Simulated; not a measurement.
# Gd8Ru2, PBE: a self-consistent calculation at fixed positions

Program: an electronic-structure code (development build), plane waves with its own PAW datasets. The cell is a known structure type with other elements put in, then strained and with its atoms displaced. It was generated, and needn't be a real material.

## Input

Lengths are in Å, energies in eV and positions fractional. Keys for the starting density, mixing and convergence are left out.

```yaml
crystal:
  lattice:
    - [-4.497682, 4.473584, 4.119799]
    - [4.468553, -4.447752, 4.060004]
    - [4.458979, 4.40905, -4.091695]
  atoms:
    - { symbol: Gd, position: [0.221889, 0.942047, 0.298567] }
    - { symbol: Gd, position: [0.6394, 0.852597, 0.192704] }
    - { symbol: Gd, position: [0.61018, 0.932406, 0.688533] }
    - { symbol: Gd, position: [0.651109, 0.471266, 0.79886] }
    - { symbol: Gd, position: [0.502882, 0.331053, 0.182117] }
    - { symbol: Gd, position: [0.073167, 0.765996, 0.699298] }
    - { symbol: Gd, position: [0.119384, 0.331348, 0.796596] }
    - { symbol: Gd, position: [0.083213, 0.375717, 0.305748] }
    - { symbol: Ru, position: [0.016639, 0.008847, 0.002282] }
    - { symbol: Ru, position: [0.724173, 0.230787, 0.499937] }
kpoints:
  mp_grid: { grid: [3, 3, 3], shift: [0.5, 0.0, 0.0] }
magnetization:
  spin_polarized: true
scf:
  occupations: { method: fermi_dirac }
hamiltonian:
  pseudopotentials: { kind: paw }
  xc: pbe
basis:
  ecutwfc: 420
```

## Result

- Free energy: -86416.8029 eV per cell, -8641.6803 eV per atom (its zero depends on the PAW datasets)
- Energy extrapolated to zero smearing: -86416.5366 eV per cell
- Valence electrons: 176
- k-points at the start of the run: 14
- Spin: collinear
- Total spin moment of the cell: about -0.2 μB

Electrons near each atom are the smooth valence density's integral over a sphere (radii in Å: Gd 1.40, Ru 1.40). The spheres may overlap, only waves up to 11 Å⁻¹ are summed, and the values aren't ionic charges. The spin moments are the program's own, from other spheres that don't overlap.

| Atom | Electrons | Spin moment, μB |
|---|---|---|
| Gd 1 | 15.80 | 6.91 |
| Gd 2 | 15.71 | -6.97 |
| Gd 3 | 15.70 | -7.02 |
| Gd 4 | 15.71 | 6.96 |
| Gd 5 | 15.71 | -7.02 |
| Gd 6 | 15.71 | -6.96 |
| Gd 7 | 15.74 | 6.96 |
| Gd 8 | 15.70 | 6.95 |
| Ru 9 | 15.25 | -0.01 |
| Ru 10 | 15.21 | 0.00 |

Long-wave Fourier components of the smooth valence density, as its integral over the cell times exp(-iG·r), in electrons:

| h k l | d, Å | Re | Im |
|---|---|---|---|
| 1 -1 0 | 6.324 | 1.94 | 0.31 |
| 0 0 1 | 6.269 | 0.38 | 0.52 |
| 1 0 -1 | 6.052 | 16.7 | -17.1 |
| 1 0 0 | 6.036 | 6.81 | 6.74 |
| 0 1 0 | 6.010 | 13.9 | -15.8 |
| 0 1 -1 | 5.998 | 10.1 | 14.8 |
| 1 -1 -1 | 4.464 | 36.7 | 3.19 |
| 1 -1 1 | 4.441 | 38.4 | -6.00 |
| 1 1 -1 | 4.090 | 7.93 | -8.49 |
| 2 -1 -1 | 3.608 | -4.07 | -7.80 |
| 2 -1 0 | 3.599 | -7.39 | 1.39 |
| 1 -2 0 | 3.582 | -10.8 | 6.38 |
| 1 0 -2 | 3.580 | -8.08 | -7.63 |
| 1 -2 1 | 3.574 | -5.59 | -9.06 |

This state isn't known to be the ground state.
